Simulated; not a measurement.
# ErSb3, r2SCAN +U with spin-orbit coupling: a self-consistent calculation at fixed positions

Program: an electronic-structure code (development build), plane waves with its own PAW datasets. The cell is a known structure type with other elements put in, at an estimated volume. It was generated, and needn't be a real material.

## Input

Lengths are in Å, energies in eV and positions fractional. Keys for the starting density, mixing and convergence are left out.

```yaml
crystal:
  lattice:
    - [4.717475, 0.0, 0.0]
    - [0.0, 4.717475, 0.0]
    - [0.0, 0.0, 4.717475]
  atoms:
    - { symbol: Er, position: [0.0, 0.0, 0.0] }
    - { symbol: Sb, position: [0.0, 0.5, 0.5] }
    - { symbol: Sb, position: [0.5, 0.0, 0.5] }
    - { symbol: Sb, position: [0.5, 0.5, 0.0] }
kpoints:
  mp_grid: { grid: [4, 4, 4], shift: [0.5, 0.5, 0.5] }
magnetization:
  noncollinear: true
  spin_orbit: true
scf:
  occupations: { method: fermi_dirac }
hamiltonian:
  pseudopotentials: { kind: paw_fr }
  xc: r2scan
  hubbard:
    projectors: all-electron-ortho-atomic
    sites: [{ species: Er, l: f, u_eff: 3.02 }]
basis:
  ecutwfc: 500
```

## Result

- Free energy: -31541.1758 eV per cell, -7885.2939 eV per atom (its zero depends on the PAW datasets)
- Energy extrapolated to zero smearing: -31541.1084 eV per cell
- Valence electrons: 67
- k-points at the start of the run: 32 (the crystal's symmetry wasn't imposed)
- Spin: spinor wavefunctions, with every site's spin moment under 0.01 μB

Electrons near each atom are the smooth valence density's integral over a sphere (radii in Å: Er 1.40, Sb 1.40). The spheres may overlap, only waves up to 11 Å⁻¹ are summed, and the values aren't ionic charges.

| Atom | Electrons |
|---|---|
| Er 1 | 20.00 |
| Sb 2 | 13.08 |
| Sb 3 | 13.08 |
| Sb 4 | 13.08 |

Eigenvalues of the Hubbard occupation matrices (spin and orbital together):

- Er 1 4f: 0.01 0.01 0.95 0.95 0.96 0.96 0.99 0.99 0.99 0.99 1.00 1.00 1.00 1.00

Long-wave Fourier components of the smooth valence density, as its integral over the cell times exp(-iG·r), in electrons:

| h k l | d, Å | Re | Im |
|---|---|---|---|
| 0 0 1 | 4.718 | 6.31 | 0.00 |
| 0 1 0 | 4.718 | 6.31 | 0.00 |
| 1 0 0 | 4.718 | 6.31 | 0.00 |
| 0 1 1 | 3.336 | 5.82 | 0.00 |
| 0 1 -1 | 3.336 | 5.82 | 0.00 |
| 1 0 1 | 3.336 | 5.82 | 0.00 |
| 1 0 -1 | 3.336 | 5.82 | 0.00 |
| 1 1 0 | 3.336 | 5.82 | 0.00 |
| 1 -1 0 | 3.336 | 5.82 | 0.00 |
| 1 1 1 | 2.724 | 38.1 | 0.00 |
| 1 1 -1 | 2.724 | 38.1 | 0.00 |
| 1 -1 1 | 2.724 | 38.1 | 0.00 |
| 1 -1 -1 | 2.724 | 38.1 | 0.00 |
| 0 0 2 | 2.359 | 33.3 | 0.00 |

A later search on this cell and these settings reached a lower state, so the state above isn't the ground state. An open f shell has many self-consistent states, and a run often ends in a higher one.
